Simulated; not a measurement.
# La2Pt4, a composed functional: a self-consistent calculation at fixed positions

Program: an electronic-structure code (development build), plane waves with its own PAW datasets. The cell is a known structure type with other elements put in, at an estimated volume. It was generated, and needn't be a real material.

## Input

Lengths are in Å, energies in eV and positions fractional. Keys for the starting density, mixing and convergence are left out.

```yaml
crystal:
  lattice:
    - [0.0, 3.939464, 3.939464]
    - [3.939464, 0.0, 3.939464]
    - [3.939464, 3.939464, 0.0]
  atoms:
    - { symbol: La, position: [0.0, 0.0, 0.0] }
    - { symbol: La, position: [0.25, 0.25, 0.25] }
    - { symbol: Pt, position: [0.625, 0.625, 0.625] }
    - { symbol: Pt, position: [0.125, 0.625, 0.625] }
    - { symbol: Pt, position: [0.625, 0.625, 0.125] }
    - { symbol: Pt, position: [0.625, 0.125, 0.625] }
kpoints:
  mp_grid: { grid: [4, 4, 4], shift: [0.0, 0.0, 0.0] }
magnetization:
  spin_polarized: false
scf:
  occupations: { method: fermi_dirac }
  lower_state_search: "off"
hamiltonian:
  pseudopotentials: { kind: paw }
  xc: { exchange: { pbe: 0.58, rpbe: 0.42 }, correlation: pbe }
basis:
  ecutwfc: 420
```

## Result

- Free energy: -62629.8989 eV per cell, -10438.3165 eV per atom (its zero depends on the PAW datasets)
- Energy extrapolated to zero smearing: -62629.8259 eV per cell
- Valence electrons: 94
- k-points at the start of the run: 8
- Spin: not polarised

Electrons near each atom are the smooth valence density's integral over a sphere (radii in Å: La 1.40, Pt 1.40). The spheres may overlap, only waves up to 11 Å⁻¹ are summed, and the values aren't ionic charges.

| Atom | Electrons |
|---|---|
| La 1 | 8.27 |
| La 2 | 8.27 |
| Pt 3 | 17.01 |
| Pt 4 | 17.01 |
| Pt 5 | 17.01 |
| Pt 6 | 17.01 |

Long-wave Fourier components of the smooth valence density, as its integral over the cell times exp(-iG·r), in electrons:

| h k l | d, Å | Re | Im |
|---|---|---|---|
| 0 1 0 | 4.549 | -13.5 | 13.5 |
| 1 0 0 | 4.549 | -13.5 | 13.5 |
| 0 0 1 | 4.549 | -13.5 | 13.5 |
| 1 1 1 | 4.549 | -13.5 | -13.5 |
| 1 -1 0 | 2.786 | 6.82 | 0.00 |
| 0 1 -1 | 2.786 | 6.82 | 0.00 |
| 1 0 -1 | 2.786 | 6.82 | 0.00 |
| 1 1 2 | 2.786 | 6.82 | 0.00 |
| 1 2 1 | 2.786 | 6.82 | 0.00 |
| 2 1 1 | 2.786 | 6.82 | 0.00 |
| 0 2 1 | 2.376 | 14.2 | 14.2 |
| 1 1 -1 | 2.376 | 14.2 | -14.2 |
| 1 2 0 | 2.376 | 14.2 | 14.2 |
| 1 -1 1 | 2.376 | 14.2 | -14.2 |

This state isn't known to be the ground state.
